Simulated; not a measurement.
# Pt4Ho2, PBE: a self-consistent calculation at fixed positions

Program: an electronic-structure code (development build), plane waves with its own PAW datasets. The cell is strained, with displaced atoms. It was generated, and needn't be a real material.

## Input

Lengths are in Å, energies in eV and positions fractional. Keys for the starting density, mixing and convergence are left out.

```yaml
crystal:
  lattice:
    - [0.0969, 3.725485, 3.916079]
    - [3.944614, 0.080355, 3.932624]
    - [3.908182, 3.705598, 0.116787]
  atoms:
    - { symbol: Pt, position: [0.637825, 0.618925, 0.624814] }
    - { symbol: Pt, position: [0.122316, 0.588386, 0.644412] }
    - { symbol: Pt, position: [0.582373, 0.621938, 0.133552] }
    - { symbol: Pt, position: [0.616602, 0.161124, 0.609519] }
    - { symbol: Ho, position: [0.03039, 0.008998, 0.951753] }
    - { symbol: Ho, position: [0.276253, 0.248181, 0.268825] }
kpoints:
  mp_grid: { grid: [4, 4, 4], shift: [0.5, 0.5, 0.0] }
magnetization:
  spin_polarized: false
scf:
  occupations: { method: fermi_dirac }
  lower_state_search: "off"
hamiltonian:
  pseudopotentials: { kind: paw }
  xc: pbe
basis:
  ecutwfc: 420
```

## Result

- Free energy: -72731.0452 eV per cell, -12121.8409 eV per atom (its zero depends on the PAW datasets)
- Energy extrapolated to zero smearing: -72730.3455 eV per cell
- Valence electrons: 114
- k-points at the start of the run: 32
- Spin: not polarised

Electrons near each atom are the smooth valence density's integral over a sphere (radii in Å: Pt 1.40, Ho 1.40). The spheres may overlap, only waves up to 11 Å⁻¹ are summed, and the values aren't ionic charges.

| Atom | Electrons |
|---|---|
| Pt 1 | 17.16 |
| Pt 2 | 17.23 |
| Pt 3 | 17.22 |
| Pt 4 | 17.26 |
| Ho 5 | 19.07 |
| Ho 6 | 19.07 |

Long-wave Fourier components of the smooth valence density, as its integral over the cell times exp(-iG·r), in electrons:

| h k l | d, Å | Re | Im |
|---|---|---|---|
| 1 1 1 | 4.503 | 4.81 | -5.86 |
| 0 1 0 | 4.375 | -8.13 | -2.79 |
| 1 0 0 | 4.357 | -8.05 | -2.31 |
| 0 0 1 | 4.326 | -6.12 | 7.90 |
| 0 1 1 | 3.876 | 3.71 | 5.52 |
| 1 1 0 | 3.863 | 1.93 | -1.52 |
| 1 0 1 | 3.674 | 0.02 | 5.84 |
| 1 2 1 | 2.784 | 24.7 | 5.73 |
| 2 1 1 | 2.698 | 22.7 | -2.78 |
| 1 0 -1 | 2.691 | 24.0 | -12.2 |
| 1 1 2 | 2.687 | 23.3 | -1.49 |
| 1 -1 0 | 2.646 | 24.6 | -3.22 |
| 0 1 -1 | 2.628 | 23.5 | 3.19 |
| 1 2 2 | 2.363 | 16.8 | -20.1 |

This state isn't known to be the ground state.
